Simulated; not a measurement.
# LaBi2O4Sb, a composed functional: a self-consistent calculation at fixed positions

Program: an electronic-structure code (development build), plane waves with its own PAW datasets. The cell is a known structure type with other elements put in, at an estimated volume. It was generated, and needn't be a real material.

## Input

Lengths are in Å, energies in eV and positions fractional. Keys for the starting density, mixing and convergence are left out.

```yaml
crystal:
  lattice:
    - [3.935303, 0.0, 0.0]
    - [0.0, 3.935303, 0.0]
    - [0.0, 0.0, 9.497447]
  atoms:
    - { symbol: La, position: [0.0, 0.0, 0.0] }
    - { symbol: Bi, position: [0.5, 0.5, 0.7344] }
    - { symbol: Bi, position: [0.5, 0.5, 0.2656] }
    - { symbol: O, position: [0.5, 0.0, 0.847] }
    - { symbol: O, position: [0.0, 0.5, 0.847] }
    - { symbol: O, position: [0.5, 0.0, 0.153] }
    - { symbol: O, position: [0.0, 0.5, 0.153] }
    - { symbol: Sb, position: [0.0, 0.0, 0.5] }
kpoints:
  mp_grid: { grid: [5, 5, 2], shift: [0.5, 0.5, 0.5] }
magnetization:
  spin_polarized: false
scf:
  occupations: { method: fermi_dirac }
  lower_state_search: "off"
hamiltonian:
  pseudopotentials: { kind: paw }
  xc: { exchange: pbe, correlation: lda }
basis:
  ecutwfc: 420
```

## Result

- Free energy: -40150.6890 eV per cell, -5018.8361 eV per atom (its zero depends on the PAW datasets)
- Energy extrapolated to zero smearing: -40150.6287 eV per cell
- Valence electrons: 80
- k-points at the start of the run: 6
- Spin: not polarised

Electrons near each atom are the smooth valence density's integral over a sphere (radii in Å: La 1.40, Bi 1.40, O 0.95, Sb 1.40). The spheres may overlap, only waves up to 11 Å⁻¹ are summed, and the values aren't ionic charges.

| Atom | Electrons |
|---|---|
| La 1 | 8.35 |
| Bi 2 | 12.77 |
| Bi 3 | 12.77 |
| O 4 | 5.75 |
| O 5 | 5.75 |
| O 6 | 5.75 |
| O 7 | 5.75 |
| Sb 8 | 13.01 |

Long-wave Fourier components of the smooth valence density, as its integral over the cell times exp(-iG·r), in electrons:

| h k l | d, Å | Re | Im |
|---|---|---|---|
| 0 0 1 | 9.497 | 6.45 | 0.00 |
| 0 0 2 | 4.749 | -10.5 | 0.00 |
| 0 1 0 | 3.935 | -2.98 | 0.00 |
| 1 0 0 | 3.935 | -2.98 | 0.00 |
| 0 1 1 | 3.636 | -2.82 | 0.00 |
| 0 1 -1 | 3.636 | -2.82 | 0.00 |
| 1 0 1 | 3.636 | -2.82 | 0.00 |
| 1 0 -1 | 3.636 | -2.82 | 0.00 |
| 0 0 3 | 3.166 | -18.1 | 0.00 |
| 0 1 2 | 3.030 | 28.7 | 0.00 |
| 0 1 -2 | 3.030 | 28.7 | 0.00 |
| 1 0 2 | 3.030 | 28.7 | 0.00 |
| 1 0 -2 | 3.030 | 28.7 | 0.00 |
| 1 1 0 | 2.783 | 8.97 | 0.00 |

This state isn't known to be the ground state.
